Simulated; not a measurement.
# LaBi, a composed functional: a self-consistent calculation at fixed positions

Program: an electronic-structure code (development build), plane waves with its own PAW datasets. The cell is a known structure type with other elements put in, then strained and with its atoms displaced. It was generated, and needn't be a real material.

## Input

Lengths are in Å, energies in eV and positions fractional. Keys for the starting density, mixing and convergence are left out.

```yaml
crystal:
  lattice:
    - [0.004644, 3.297513, 3.360029]
    - [3.317702, 0.013963, 3.35071]
    - [3.343797, 3.314287, -0.012131]
  atoms:
    - { symbol: La, position: [0.017255, 0.975344, 0.979402] }
    - { symbol: Bi, position: [0.523787, 0.479777, 0.495559] }
kpoints:
  mp_grid: { grid: [5, 5, 5], shift: [0.0, 0.5, 0.5] }
magnetization:
  spin_polarized: false
scf:
  occupations: { method: fermi_dirac }
  lower_state_search: "off"
hamiltonian:
  pseudopotentials: { kind: paw }
  xc: { exchange: r2scan, correlation: pbesol }
basis:
  ecutwfc: 500
```

## Result

- Free energy: -18703.4086 eV per cell, -9351.7043 eV per atom (its zero depends on the PAW datasets)
- Energy extrapolated to zero smearing: -18703.4066 eV per cell
- Valence electrons: 26
- k-points at the start of the run: 63
- Spin: not polarised

Electrons near each atom are the smooth valence density's integral over a sphere (radii in Å: La 1.40, Bi 1.40). The spheres may overlap, only waves up to 11 Å⁻¹ are summed, and the values aren't ionic charges.

| Atom | Electrons |
|---|---|
| La 1 | 8.11 |
| Bi 2 | 13.08 |

Long-wave Fourier components of the smooth valence density, as its integral over the cell times exp(-iG·r), in electrons:

| h k l | d, Å | Re | Im |
|---|---|---|---|
| 0 0 1 | 3.865 | -4.52 | 0.45 |
| 1 1 1 | 3.847 | -4.55 | 0.93 |
| 1 0 0 | 3.839 | -4.38 | 0.89 |
| 0 1 0 | 3.825 | -4.44 | -0.41 |
| 1 1 0 | 3.361 | 13.6 | 0.01 |
| 0 1 1 | 3.328 | 13.2 | 2.66 |
| 1 0 1 | 3.299 | 13.3 | -0.98 |
| 1 0 -1 | 2.373 | 8.04 | -1.59 |
| 1 2 1 | 2.357 | 7.93 | 1.54 |
| 0 1 -1 | 2.355 | 8.05 | 0.62 |
| 1 1 2 | 2.354 | 7.96 | 0.92 |
| 2 1 1 | 2.353 | 8.01 | -0.65 |
| 1 -1 0 | 2.332 | 7.64 | -2.14 |
| 1 1 -1 | 2.027 | -2.83 | 0.08 |

This state isn't known to be the ground state.
